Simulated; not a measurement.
# Rh4As4Ca4, r2SCAN: a self-consistent calculation at fixed positions

Program: an electronic-structure code (development build), plane waves with its own PAW datasets. The cell is a known structure type with other elements put in, then strained and with its atoms displaced. It was generated, and needn't be a real material.

## Input

Lengths are in Å, energies in eV and positions fractional. Keys for the starting density, mixing and convergence are left out.

```yaml
crystal:
  lattice:
    - [7.545599, 0.022103, -0.061372]
    - [0.013593, 4.555967, 0.070442]
    - [-0.063674, 0.118836, 7.5067]
  atoms:
    - { symbol: Rh, position: [0.206763, 0.261109, 0.109837] }
    - { symbol: Rh, position: [0.299036, 0.721275, 0.553472] }
    - { symbol: Rh, position: [0.730665, 0.224632, 0.415741] }
    - { symbol: Rh, position: [0.827159, 0.732401, 0.911781] }
    - { symbol: As, position: [0.316817, 0.289297, 0.418214] }
    - { symbol: As, position: [0.196535, 0.751992, 0.906757] }
    - { symbol: As, position: [0.819527, 0.266599, 0.119151] }
    - { symbol: As, position: [0.701075, 0.794047, 0.586878] }
    - { symbol: Ca, position: [0.997972, 0.178794, 0.678184] }
    - { symbol: Ca, position: [0.507669, 0.762392, 0.216215] }
    - { symbol: Ca, position: [0.465204, 0.27913, 0.791359] }
    - { symbol: Ca, position: [0.013737, 0.748102, 0.289758] }
kpoints:
  mp_grid: { grid: [3, 4, 3], shift: [0.5, 0.0, 0.5] }
magnetization:
  spin_polarized: false
scf:
  occupations: { method: fermi_dirac }
  lower_state_search: "off"
hamiltonian:
  pseudopotentials: { kind: paw }
  xc: r2scan
basis:
  ecutwfc: 500
```

## Result

- Free energy: -52414.8970 eV per cell, -4367.9081 eV per atom (its zero depends on the PAW datasets)
- Energy extrapolated to zero smearing: -52414.7756 eV per cell
- Valence electrons: 168
- k-points at the start of the run: 19
- Spin: not polarised

Electrons near each atom are the smooth valence density's integral over a sphere (radii in Å: Rh 1.40, As 1.40, Ca 1.40). The spheres may overlap, only waves up to 11 Å⁻¹ are summed, and the values aren't ionic charges.

| Atom | Electrons |
|---|---|
| Rh 1 | 16.19 |
| Rh 2 | 16.38 |
| Rh 3 | 16.42 |
| Rh 4 | 16.10 |
| As 5 | 14.36 |
| As 6 | 14.02 |
| As 7 | 14.14 |
| As 8 | 14.17 |
| Ca 9 | 8.49 |
| Ca 10 | 8.42 |
| Ca 11 | 8.41 |
| Ca 12 | 8.51 |

Long-wave Fourier components of the smooth valence density, as its integral over the cell times exp(-iG·r), in electrons:

| h k l | d, Å | Re | Im |
|---|---|---|---|
| 1 0 0 | 7.545 | 5.72 | -2.74 |
| 0 0 1 | 7.503 | -7.06 | -6.62 |
| 1 0 -1 | 5.365 | 21.1 | -0.79 |
| 1 0 1 | 5.276 | 21.0 | -1.88 |
| 0 1 0 | 4.554 | -1.23 | 0.80 |
| 0 1 1 | 3.949 | -30.2 | 5.15 |
| 1 1 0 | 3.910 | 3.28 | 9.44 |
| 1 -1 0 | 3.888 | 2.42 | 7.87 |
| 0 1 -1 | 3.840 | 22.1 | -0.80 |
| 2 0 0 | 3.772 | -48.3 | 13.0 |
| 0 0 2 | 3.752 | 18.8 | -0.65 |
| 1 -1 -1 | 3.503 | -1.73 | -20.6 |
| 1 1 1 | 3.494 | -13.9 | -5.00 |
| 1 1 -1 | 3.442 | -3.88 | -5.45 |

This state isn't known to be the ground state.
